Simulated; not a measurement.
# IBiEu2, r2SCAN: a self-consistent calculation at fixed positions

Program: an electronic-structure code (development build), plane waves with its own PAW datasets. The cell is a known structure type with other elements put in, then strained and with its atoms displaced. It was generated, and needn't be a real material.

## Input

Lengths are in Å, energies in eV and positions fractional. Keys for the starting density, mixing and convergence are left out.

```yaml
crystal:
  lattice:
    - [2.371456, 3.981661, -0.004927]
    - [-2.320149, 3.952039, -0.001882]
    - [-0.022384, -2.651385, 8.216114]
  atoms:
    - { symbol: I, position: [0.989354, 0.992746, 0.986669] }
    - { symbol: Bi, position: [0.452381, 0.52651, 0.507956] }
    - { symbol: Eu, position: [0.19031, 0.2328, 0.679334] }
    - { symbol: Eu, position: [0.76967, 0.757583, 0.304062] }
kpoints:
  mp_grid: { grid: [5, 5, 3], shift: [0.5, 0.5, 0.5] }
magnetization:
  spin_polarized: false
scf:
  occupations: { method: fermi_dirac }
  lower_state_search: standard
hamiltonian:
  pseudopotentials: { kind: paw }
  xc: r2scan
basis:
  ecutwfc: 500
```

## Result

- Free energy: -37489.0850 eV per cell, -9372.2712 eV per atom (its zero depends on the PAW datasets)
- Energy extrapolated to zero smearing: -37488.9296 eV per cell
- Valence electrons: 66
- k-points at the start of the run: 38
- Spin: not polarised

Electrons near each atom are the smooth valence density's integral over a sphere (radii in Å: I 1.40, Bi 1.40, Eu 1.40). The spheres may overlap, only waves up to 11 Å⁻¹ are summed, and the values aren't ionic charges.

| Atom | Electrons |
|---|---|
| I 1 | 15.10 |
| Bi 2 | 13.21 |
| Eu 3 | 14.77 |
| Eu 4 | 14.73 |

Long-wave Fourier components of the smooth valence density, as its integral over the cell times exp(-iG·r), in electrons:

| h k l | d, Å | Re | Im |
|---|---|---|---|
| 0 0 1 | 8.214 | -9.89 | 1.40 |
| 0 0 2 | 4.107 | 6.11 | -0.70 |
| 1 0 0 | 4.006 | 8.39 | -1.50 |
| 0 1 0 | 3.963 | 4.10 | 2.33 |
| 1 1 -1 | 3.917 | 3.81 | -1.34 |
| 1 0 -1 | 3.859 | -1.27 | 1.56 |
| 0 1 -1 | 3.818 | 0.09 | -1.14 |
| 1 1 0 | 3.774 | 0.34 | -0.72 |
| 1 0 1 | 3.388 | 36.5 | 6.91 |
| 0 1 1 | 3.364 | 38.5 | 1.05 |
| 1 1 -2 | 3.338 | 38.5 | 2.42 |
| 1 0 -2 | 3.137 | 13.1 | -4.09 |
| 0 1 -2 | 3.113 | 15.1 | -1.69 |
| 1 1 1 | 3.087 | 14.8 | 4.05 |

This state isn't known to be the ground state.
